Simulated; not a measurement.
# Bi4La2Au2, a composed functional: a self-consistent calculation at fixed positions

Program: an electronic-structure code (development build), plane waves with its own PAW datasets. The cell is strained, with displaced atoms. It was generated, and needn't be a real material.

## Input

Lengths are in Å, energies in eV and positions fractional. Keys for the starting density, mixing and convergence are left out.

```yaml
crystal:
  lattice:
    - [4.551198, 0.039948, -0.042066]
    - [0.039948, 4.593893, -0.055695]
    - [-0.09041, -0.119703, 10.128561]
  atoms:
    - { symbol: Bi, position: [0.231841, 0.305776, 0.815997] }
    - { symbol: Bi, position: [0.764452, 0.795004, 0.16654] }
    - { symbol: La, position: [0.707705, 0.75222, 0.780422] }
    - { symbol: La, position: [0.253027, 0.200243, 0.24621] }
    - { symbol: Bi, position: [0.818652, 0.269022, 0.50505] }
    - { symbol: Bi, position: [0.215814, 0.726889, 0.488284] }
    - { symbol: Au, position: [0.694938, 0.301019, 0.992791] }
    - { symbol: Au, position: [0.21312, 0.740825, 0.059967] }
kpoints:
  mp_grid: { grid: [4, 4, 2], shift: [0.0, 0.5, 0.5] }
magnetization:
  spin_polarized: false
scf:
  occupations: { method: cold, width: 0.0256 }
  lower_state_search: "off"
hamiltonian:
  pseudopotentials: { kind: paw }
  xc: { exchange: { b88: 0.36, slater: 0.64 }, correlation: pbesol }
basis:
  ecutwfc: 420
```

## Result

- Free energy: -86784.2854 eV per cell, -10848.0357 eV per atom (its zero depends on the PAW datasets)
- Energy extrapolated to zero smearing: -86784.2852 eV per cell
- Valence electrons: 120
- k-points at the start of the run: 16
- Spin: not polarised

Electrons near each atom are the smooth valence density's integral over a sphere (radii in Å: Bi 1.40, La 1.40, Au 1.40). The spheres may overlap, only waves up to 11 Å⁻¹ are summed, and the values aren't ionic charges.

| Atom | Electrons |
|---|---|
| Bi 1 | 13.00 |
| Bi 2 | 13.29 |
| La 3 | 8.25 |
| La 4 | 8.34 |
| Bi 5 | 12.94 |
| Bi 6 | 12.94 |
| Au 7 | 17.94 |
| Au 8 | 18.19 |

Long-wave Fourier components of the smooth valence density, as its integral over the cell times exp(-iG·r), in electrons:

| h k l | d, Å | Re | Im |
|---|---|---|---|
| 0 0 1 | 10.125 | 21.7 | -5.91 |
| 0 0 2 | 5.063 | 22.6 | -7.50 |
| 0 1 0 | 4.592 | -7.12 | 1.22 |
| 1 0 0 | 4.550 | 5.65 | -1.51 |
| 0 1 -1 | 4.220 | -15.4 | 9.47 |
| 1 0 -1 | 4.178 | -7.36 | 5.94 |
| 0 1 1 | 4.146 | 10.3 | -5.69 |
| 1 0 1 | 4.123 | -8.10 | 0.51 |
| 0 1 -2 | 3.442 | -27.6 | 3.09 |
| 1 0 -2 | 3.415 | -0.71 | 7.33 |
| 0 0 3 | 3.375 | -19.5 | -13.1 |
| 0 1 2 | 3.362 | 11.9 | -5.93 |
| 1 0 2 | 3.354 | 7.72 | 1.73 |
| 1 1 0 | 3.260 | 15.0 | 5.08 |

This state isn't known to be the ground state.
